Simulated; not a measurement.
# K2Yb2Si2S8, PBE: a self-consistent calculation at fixed positions

Program: an electronic-structure code (development build), plane waves with its own PAW datasets. The cell is strained, with displaced atoms. It was generated, and needn't be a real material.

## Input

Lengths are in Å, energies in eV and positions fractional. Keys for the starting density, mixing and convergence are left out.

```yaml
crystal:
  lattice:
    - [6.068342, 0.100377, 0.097598]
    - [0.104207, 6.569969, -0.11544]
    - [-2.430857, -0.185732, 8.031486]
  atoms:
    - { symbol: K, position: [0.263223, 0.173388, 0.055667] }
    - { symbol: K, position: [0.738346, 0.682372, 0.938115] }
    - { symbol: Yb, position: [0.244595, 0.151515, 0.543738] }
    - { symbol: Yb, position: [0.762042, 0.675636, 0.44932] }
    - { symbol: Si, position: [0.225544, 0.704612, 0.320872] }
    - { symbol: Si, position: [0.781143, 0.184179, 0.678192] }
    - { symbol: S, position: [0.014435, 0.42581, 0.301141] }
    - { symbol: S, position: [0.994564, 0.940599, 0.705825] }
    - { symbol: S, position: [0.986722, 0.939206, 0.285669] }
    - { symbol: S, position: [0.024364, 0.451699, 0.707009] }
    - { symbol: S, position: [0.58653, 0.196918, 0.834755] }
    - { symbol: S, position: [0.413444, 0.706773, 0.17592] }
    - { symbol: S, position: [0.430829, 0.751735, 0.568774] }
    - { symbol: S, position: [0.570501, 0.261859, 0.424309] }
kpoints:
  mp_grid: { grid: [3, 3, 3], shift: [0.5, 0.5, 0.0] }
magnetization:
  spin_polarized: false
scf:
  occupations: { method: fermi_dirac }
  lower_state_search: "off"
hamiltonian:
  pseudopotentials: { kind: paw }
  xc: pbe
basis:
  ecutwfc: 420
```

## Result

- Free energy: -39169.6997 eV per cell, -2797.8357 eV per atom (its zero depends on the PAW datasets)
- Energy extrapolated to zero smearing: -39169.4343 eV per cell
- Valence electrons: 122
- k-points at the start of the run: 14
- Spin: not polarised

Electrons near each atom are the smooth valence density's integral over a sphere (radii in Å: K 1.40, Yb 1.40, Si 1.40, S 1.32). The spheres may overlap, only waves up to 11 Å⁻¹ are summed, and the values aren't ionic charges.

| Atom | Electrons |
|---|---|
| K 1 | 7.83 |
| K 2 | 7.82 |
| Yb 3 | 22.07 |
| Yb 4 | 22.09 |
| Si 5 | 4.60 |
| Si 6 | 4.28 |
| S 7 | 5.39 |
| S 8 | 5.57 |
| S 9 | 5.55 |
| S 10 | 5.36 |
| S 11 | 5.54 |
| S 12 | 5.67 |
| S 13 | 5.54 |
| S 14 | 5.41 |

Long-wave Fourier components of the smooth valence density, as its integral over the cell times exp(-iG·r), in electrons:

| h k l | d, Å | Re | Im |
|---|---|---|---|
| 0 0 1 | 8.066 | -41.0 | -1.03 |
| 0 1 0 | 6.564 | 3.55 | 2.04 |
| 1 0 0 | 5.835 | 4.36 | -0.66 |
| 1 0 -1 | 5.495 | -5.06 | 0.50 |
| 0 1 -1 | 5.184 | -14.7 | -9.06 |
| 0 1 1 | 5.003 | 11.3 | 6.09 |
| 1 1 0 | 4.407 | -34.2 | -21.3 |
| 1 -1 0 | 4.316 | 33.7 | -22.4 |
| 1 1 -1 | 4.309 | 20.1 | 14.4 |
| 1 0 1 | 4.212 | -2.93 | 0.55 |
| 1 -1 -1 | 4.125 | -19.4 | 15.8 |
| 0 0 2 | 4.033 | 25.5 | 2.19 |
| 1 0 -2 | 3.846 | 19.3 | -0.77 |
| 1 -1 1 | 3.551 | -16.1 | 11.3 |

This state isn't known to be the ground state.
